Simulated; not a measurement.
# CoCl2, a composed functional: a self-consistent calculation at fixed positions

Program: an electronic-structure code (development build), plane waves with its own PAW datasets. The cell matches entry 1011293 of the Crystallography Open Database, at 1.001 times its volume per atom.

## Input

Lengths are in Å, energies in eV and positions fractional. Keys for the starting density, mixing and convergence are left out.

```yaml
crystal:
  lattice:
    - [6.16136485, 0.0, 0.0]
    - [5.14202905, 3.39440192, 0.0]
    - [5.14202905, 1.54415206, 3.02284961]
  atoms:
    - { symbol: Co, position: [0.0, 0.0, 0.0], spin: 3.0 }
    - { symbol: Cl, position: [0.25, 0.25, 0.25] }
    - { symbol: Cl, position: [0.75, 0.75, 0.75] }
kpoints:
  mp_grid: { grid: [4, 4, 4], shift: [0, 0, 0] }
magnetization:
  spin_polarized: true
scf:
  occupations: { method: fermi_dirac }
hamiltonian:
  pseudopotentials: { kind: paw }
  xc: { preset: r2scan0, exx: 0.054 }
basis:
  ecutwfc: 500
```

## Result

The hybrid ran on the mesh above. Its free energy and density were then corrected to a 6×6×6 mesh, by adding the change that an r2SCAN run showed between the two meshes.

- Free energy: -7301.1479 eV per cell, -2433.7160 eV per atom (its zero depends on the PAW datasets)
- Valence electrons: 31
- k-points at the start of the run: 13
- Spin: collinear
- Total spin moment of the cell: about 3.0 μB

Electrons near each atom are the smooth valence density's integral over a sphere (radii in Å: Co 1.39, Cl 1.28). The spheres may overlap, only waves up to 11 Å⁻¹ are summed, and the values aren't ionic charges. The spin moments are the program's own, from other spheres that don't overlap.

| Atom | Electrons | Spin moment, μB |
|---|---|---|
| Co 1 | 15.95 | 2.67 |
| Cl 2 | 6.25 | 0.12 |
| Cl 3 | 6.25 | 0.12 |

Long-wave Fourier components of the smooth valence density, as its integral over the cell times exp(-iG·r), in electrons:

| h k l | d, Å | Re | Im |
|---|---|---|---|
| 1 1 1 | 5.812 | 15.3 | 0.00 |
| 0 0 1 | 3.023 | 12.4 | 0.00 |
| 1 0 0 | 3.023 | 12.4 | 0.00 |
| 0 1 0 | 3.023 | 12.4 | 0.00 |
| 2 2 2 | 2.906 | 5.58 | 0.00 |
| 0 1 1 | 2.895 | 5.54 | 0.00 |
| 1 0 1 | 2.895 | 5.54 | 0.00 |
| 1 1 0 | 2.895 | 5.54 | 0.00 |
| 1 1 2 | 2.510 | 16.4 | 0.00 |
| 2 1 1 | 2.510 | 16.4 | 0.00 |
| 1 2 1 | 2.510 | 16.4 | 0.00 |
| 2 1 2 | 2.304 | 10.6 | 0.00 |
| 1 2 2 | 2.304 | 10.6 | 0.00 |
| 2 2 1 | 2.304 | 10.6 | 0.00 |

This state isn't known to be the ground state.
